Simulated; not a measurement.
# Mn10C4, PBE: a self-consistent calculation at fixed positions

Program: an electronic-structure code (development build), plane waves with its own PAW datasets. The cell is strained, with displaced atoms. It was generated, and needn't be a real material.

## Input

Lengths are in Å, energies in eV and positions fractional. Keys for the starting density, mixing and convergence are left out.

```yaml
crystal:
  lattice:
    - [0.010954, 4.450982, 0.022124]
    - [5.739104, -2.211552, 0.019819]
    - [0.647119, -0.022728, -4.935643]
  atoms:
    - { symbol: Mn, position: [0.210632, 0.214095, 0.543704] }
    - { symbol: Mn, position: [0.987687, 0.782338, 0.975311] }
    - { symbol: Mn, position: [0.84562, 0.798421, 0.438151] }
    - { symbol: Mn, position: [0.972716, 0.202186, 0.076261] }
    - { symbol: Mn, position: [0.843402, 0.430566, 0.692342] }
    - { symbol: Mn, position: [0.408063, 0.553842, 0.784378] }
    - { symbol: Mn, position: [0.181805, 0.553309, 0.297539] }
    - { symbol: Mn, position: [0.605137, 0.425906, 0.199826] }
    - { symbol: Mn, position: [0.559155, 0.016226, 0.758051] }
    - { symbol: Mn, position: [0.39397, 0.012768, 0.242957] }
    - { symbol: C, position: [0.360375, 0.183173, 0.955077] }
    - { symbol: C, position: [0.176592, 0.771998, 0.558495] }
    - { symbol: C, position: [0.567643, 0.75264, 0.065686] }
    - { symbol: C, position: [0.794569, 0.226351, 0.439358] }
kpoints:
  mp_grid: { grid: [4, 3, 4], shift: [0.0, 0.0, 0.0] }
magnetization:
  spin_polarized: false
scf:
  occupations: { method: methfessel_paxton, width: 0.0471 }
  lower_state_search: "off"
hamiltonian:
  pseudopotentials: { kind: paw }
  xc: pbe
basis:
  ecutwfc: 420
```

## Result

- Free energy: -39989.8561 eV per cell, -2856.4183 eV per atom (its zero depends on the PAW datasets)
- Energy extrapolated to zero smearing: -39989.8555 eV per cell
- Valence electrons: 166
- k-points at the start of the run: 26
- Spin: not polarised

Electrons near each atom are the smooth valence density's integral over a sphere (radii in Å: Mn 1.40, C 1.06). The spheres may overlap, only waves up to 11 Å⁻¹ are summed, and the values aren't ionic charges.

| Atom | Electrons |
|---|---|
| Mn 1 | 15.48 |
| Mn 2 | 15.41 |
| Mn 3 | 15.74 |
| Mn 4 | 15.51 |
| Mn 5 | 15.72 |
| Mn 6 | 15.46 |
| Mn 7 | 15.77 |
| Mn 8 | 15.77 |
| Mn 9 | 15.67 |
| Mn 10 | 16.14 |
| C 11 | 4.32 |
| C 12 | 4.34 |
| C 13 | 4.08 |
| C 14 | 4.24 |

Long-wave Fourier components of the smooth valence density, as its integral over the cell times exp(-iG·r), in electrons:

| h k l | d, Å | Re | Im |
|---|---|---|---|
| 0 1 0 | 5.700 | -6.66 | -4.93 |
| 0 0 1 | 4.939 | -0.50 | -5.76 |
| 1 0 0 | 4.155 | 2.66 | -2.85 |
| 1 -1 0 | 4.137 | -0.74 | -7.29 |
| 0 1 1 | 3.987 | 2.62 | 0.10 |
| 0 1 -1 | 3.522 | 2.53 | 3.57 |
| 1 -1 -1 | 3.260 | 5.23 | 3.80 |
| 1 0 1 | 3.238 | -9.27 | -1.60 |
| 1 0 -1 | 3.124 | 4.61 | 8.89 |
| 1 -1 1 | 3.090 | -9.90 | -2.50 |
| 1 1 0 | 2.899 | -8.44 | 2.94 |
| 1 -2 0 | 2.881 | -15.4 | -10.6 |
| 0 2 0 | 2.850 | 5.31 | -2.44 |
| 0 2 1 | 2.614 | 1.40 | 0.34 |

This state isn't known to be the ground state.
